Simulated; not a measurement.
# Sn2Pr6Li3Ge3, a composed functional +U: a self-consistent calculation at fixed positions

Program: an electronic-structure code (development build), plane waves with its own PAW datasets. The cell is a stack of two films. It was generated, and needn't be a real material.

## Input

Lengths are in Å, energies in eV and positions fractional. Keys for the starting density, mixing and convergence are left out.

```yaml
crystal:
  lattice:
    - [7.462303, 0.011466, -0.072654]
    - [0.013403, 5.305547, -0.049544]
    - [-0.0914, -0.086883, 9.429526]
  atoms:
    - { symbol: Sn, position: [0.144449, 0.930418, 0.086485] }
    - { symbol: Sn, position: [0.641505, 0.92569, 0.429856] }
    - { symbol: Pr, position: [0.643976, 0.932992, 0.085261] }
    - { symbol: Pr, position: [0.140925, 0.92714, 0.427897] }
    - { symbol: Pr, position: [0.880088, 0.43145, 0.252951] }
    - { symbol: Pr, position: [0.385933, 0.42489, 0.602406] }
    - { symbol: Pr, position: [0.381586, 0.419945, 0.255454] }
    - { symbol: Pr, position: [0.891119, 0.431595, 0.596504] }
    - { symbol: Li, position: [0.405711, 0.215845, 0.85935] }
    - { symbol: Li, position: [0.051533, 0.702499, 0.801881] }
    - { symbol: Ge, position: [0.053327, 0.200901, 0.800735] }
    - { symbol: Ge, position: [0.410378, 0.722984, 0.858094] }
    - { symbol: Li, position: [0.734892, 0.96545, 0.826242] }
    - { symbol: Ge, position: [0.723109, 0.463666, 0.824785] }
kpoints:
  mp_grid: { grid: [3, 4, 2], shift: [0.0, 0.5, 0.0] }
magnetization:
  spin_polarized: false
scf:
  occupations: { method: fermi_dirac }
hamiltonian:
  pseudopotentials: { kind: paw }
  xc: { exchange: { pbe: 0.28, rpbe: 0.72 }, correlation: pbe }
  hubbard:
    projectors: all-electron-ortho-atomic
    sites: [{ species: Pr, l: f, u_eff: 5.1 }]
basis:
  ecutwfc: 420
```

## Result

- Free energy: -67212.1881 eV per cell, -4800.8706 eV per atom (its zero depends on the PAW datasets)
- Energy extrapolated to zero smearing: -67211.9975 eV per cell
- Valence electrons: 157
- k-points at the start of the run: 12
- Spin: not polarised

Electrons near each atom are the smooth valence density's integral over a sphere (radii in Å: Sn 1.40, Pr 1.40, Li 1.40, Ge 1.40). The spheres may overlap, only waves up to 11 Å⁻¹ are summed, and the values aren't ionic charges.

| Atom | Electrons |
|---|---|
| Sn 1 | 12.19 |
| Sn 2 | 12.19 |
| Pr 3 | 10.44 |
| Pr 4 | 10.40 |
| Pr 5 | 10.39 |
| Pr 6 | 10.45 |
| Pr 7 | 10.38 |
| Pr 8 | 10.71 |
| Li 9 | 2.90 |
| Li 10 | 2.89 |
| Ge 11 | 12.91 |
| Ge 12 | 12.91 |
| Li 13 | 2.91 |
| Ge 14 | 13.03 |

Eigenvalues of the Hubbard occupation matrices (for one spin):

- Pr 3 4f: 0.00 0.00 0.01 0.01 0.01 0.01 0.99
- Pr 4 4f: 0.00 0.01 0.01 0.01 0.01 0.01 0.99
- Pr 5 4f: 0.01 0.01 0.01 0.01 0.01 0.01 0.99
- Pr 6 4f: 0.01 0.01 0.01 0.01 0.01 0.02 0.99
- Pr 7 4f: 0.01 0.01 0.01 0.01 0.01 0.01 0.99
- Pr 8 4f: 0.00 0.01 0.01 0.01 0.02 0.02 0.98

Long-wave Fourier components of the smooth valence density, as its integral over the cell times exp(-iG·r), in electrons:

| h k l | d, Å | Re | Im |
|---|---|---|---|
| 0 0 1 | 9.427 | 1.82 | 9.15 |
| 1 0 0 | 7.461 | -0.69 | 1.73 |
| 1 0 -1 | 5.906 | -0.72 | -3.64 |
| 1 0 1 | 5.796 | -5.02 | -1.03 |
| 0 1 0 | 5.305 | -4.39 | -0.59 |
| 0 0 2 | 4.713 | -13.1 | 16.0 |
| 0 1 -1 | 4.660 | 0.69 | 24.8 |
| 0 1 1 | 4.587 | 16.2 | -9.46 |
| 1 1 0 | 4.331 | 8.38 | -24.3 |
| 1 -1 0 | 4.316 | 1.65 | 6.06 |
| 1 0 -2 | 4.020 | -2.43 | 5.71 |
| 1 1 -1 | 3.976 | -11.3 | -20.2 |
| 1 0 2 | 3.950 | -10.6 | -9.70 |
| 1 -1 1 | 3.930 | -6.09 | 1.14 |

This state isn't known to be the ground state.
